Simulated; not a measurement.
# WCrSr2O6, r2SCAN: a self-consistent calculation at fixed positions

Program: an electronic-structure code (development build), plane waves with its own PAW datasets. The cell is a known structure type with other elements put in, at an estimated volume. It was generated, and needn't be a real material.

## Input

Lengths are in Å, energies in eV and positions fractional. Keys for the starting density, mixing and convergence are left out.

```yaml
crystal:
  lattice:
    - [0.0, 3.94559579, 3.94559579]
    - [3.94559579, 0.0, 3.94559579]
    - [3.94559579, 3.94559579, 0.0]
  atoms:
    - { symbol: W, position: [0.0, 0.0, 0.0] }
    - { symbol: Cr, position: [0.5, 0.5, 0.5] }
    - { symbol: Sr, position: [0.25, 0.25, 0.25] }
    - { symbol: Sr, position: [0.75, 0.75, 0.75] }
    - { symbol: O, position: [0.77, 0.23, 0.23] }
    - { symbol: O, position: [0.23, 0.77, 0.23] }
    - { symbol: O, position: [0.23, 0.77, 0.77] }
    - { symbol: O, position: [0.77, 0.23, 0.77] }
    - { symbol: O, position: [0.23, 0.23, 0.77] }
    - { symbol: O, position: [0.77, 0.77, 0.23] }
kpoints:
  mp_grid: { grid: [4, 4, 4], shift: [0.0, 0.0, 0.0] }
magnetization:
  spin_polarized: false
scf:
  occupations: { method: fermi_dirac, width: 0.0483 }
  lower_state_search: "off"
hamiltonian:
  pseudopotentials: { kind: paw }
  xc: r2scan
basis:
  ecutwfc: 500
```

## Result

- Free energy: -24310.3644 eV per cell, -2431.0364 eV per atom (its zero depends on the PAW datasets)
- Energy extrapolated to zero smearing: -24310.3322 eV per cell
- Valence electrons: 84
- k-points at the start of the run: 8
- Spin: not polarised

Electrons near each atom are the smooth valence density's integral over a sphere (radii in Å: W 1.40, Cr 1.40, Sr 1.40, O 0.95). The spheres may overlap, only waves up to 11 Å⁻¹ are summed, and the values aren't ionic charges.

| Atom | Electrons |
|---|---|
| W 1 | 14.90 |
| Cr 2 | 13.37 |
| Sr 3 | 8.01 |
| Sr 4 | 8.01 |
| O 5 | 5.87 |
| O 6 | 5.87 |
| O 7 | 5.87 |
| O 8 | 5.87 |
| O 9 | 5.87 |
| O 10 | 5.87 |

Long-wave Fourier components of the smooth valence density, as its integral over the cell times exp(-iG·r), in electrons:

| h k l | d, Å | Re | Im |
|---|---|---|---|
| 0 0 1 | 4.556 | 2.66 | 0.00 |
| 0 1 0 | 4.556 | 2.66 | 0.00 |
| 1 0 0 | 4.556 | 2.66 | 0.00 |
| 1 1 1 | 4.556 | 2.66 | 0.00 |
| 0 1 1 | 3.946 | 18.5 | 0.00 |
| 1 0 1 | 3.946 | 18.5 | 0.00 |
| 1 1 0 | 3.946 | 18.5 | 0.00 |
| 0 1 -1 | 2.790 | 15.8 | 0.00 |
| 1 0 -1 | 2.790 | 15.8 | 0.00 |
| 1 1 2 | 2.790 | 15.8 | 0.00 |
| 1 2 1 | 2.790 | 15.8 | 0.00 |
| 1 -1 0 | 2.790 | 15.8 | 0.00 |
| 2 1 1 | 2.790 | 15.8 | 0.00 |
| 0 1 2 | 2.379 | -3.43 | 0.00 |

This state isn't known to be the ground state.
